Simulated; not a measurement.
# O6Cr2, r2SCAN with spin-orbit coupling: a self-consistent calculation at fixed positions

Program: an electronic-structure code (development build), plane waves with its own PAW datasets. The cell matches entry 1535017 of the Crystallography Open Database, at 1.000 times its volume per atom.

## Input

Lengths are in Å, energies in eV and positions fractional. Keys for the starting density, mixing and convergence are left out.

```yaml
crystal:
  lattice:
    - [2.3945, 4.2785, 0.0]
    - [2.3945, -4.2785, 0.0]
    - [0.0, 0.0, -5.743]
  atoms:
    - { symbol: O, position: [0.142, 0.458, 0.75] }
    - { symbol: O, position: [0.458, 0.142, 0.25] }
    - { symbol: Cr, position: [0.9, 0.1, 0.75], spin: 3, spin_axis: [0.0, 0.0, -1.0] }
    - { symbol: Cr, position: [0.1, 0.9, 0.25], spin: 3, spin_axis: [0.0, 0.0, -1.0] }
    - { symbol: O, position: [0.883, 0.883, 0.0] }
    - { symbol: O, position: [0.883, 0.883, 0.5] }
    - { symbol: O, position: [0.658, 0.208, 0.75] }
    - { symbol: O, position: [0.208, 0.658, 0.25] }
kpoints:
  mp_grid: { grid: [4, 4, 3], shift: [0.5, 0.5, 0.0] }
magnetization:
  noncollinear: true
  spin_orbit: true
scf:
  occupations: { method: fermi_dirac }
hamiltonian:
  pseudopotentials: { kind: paw_fr }
  xc: r2scan
basis:
  ecutwfc: 500
```

## Result

- Free energy: -10169.2023 eV per cell, -1271.1503 eV per atom (its zero depends on the PAW datasets)
- Energy extrapolated to zero smearing: -10169.2022 eV per cell
- Valence electrons: 64
- k-points at the start of the run: 20
- Spin: spinor wavefunctions, with every site's spin moment under 0.01 μB

Electrons near each atom are the smooth valence density's integral over a sphere (radii in Å: O 0.95, Cr 1.40). The spheres may overlap, only waves up to 11 Å⁻¹ are summed, and the values aren't ionic charges.

| Atom | Electrons |
|---|---|
| O 1 | 5.78 |
| O 2 | 5.78 |
| Cr 3 | 17.02 |
| Cr 4 | 17.02 |
| O 5 | 5.76 |
| O 6 | 5.76 |
| O 7 | 5.76 |
| O 8 | 5.76 |

Long-wave Fourier components of the smooth valence density, as its integral over the cell times exp(-iG·r), in electrons:

| h k l | d, Å | Re | Im |
|---|---|---|---|
| 1 -1 0 | 4.279 | 3.12 | 0.00 |
| 0 1 0 | 4.179 | 21.9 | 0.95 |
| 1 0 0 | 4.179 | 21.9 | 0.95 |
| 1 -1 1 | 3.431 | -24.5 | 0.00 |
| 1 -1 -1 | 3.431 | 24.5 | 0.00 |
| 0 1 1 | 3.379 | 17.6 | -3.73 |
| 0 1 -1 | 3.379 | -17.6 | 3.73 |
| 1 0 1 | 3.379 | -17.6 | 3.73 |
| 1 0 -1 | 3.379 | 17.6 | -3.73 |
| 0 0 2 | 2.872 | -26.2 | 0.00 |
| 1 -2 0 | 2.451 | 5.97 | -13.5 |
| 2 -1 0 | 2.451 | 5.97 | 13.5 |
| 1 1 0 | 2.394 | 15.2 | 17.2 |
| 1 -1 2 | 2.384 | 12.8 | 0.00 |

This state isn't known to be the ground state.
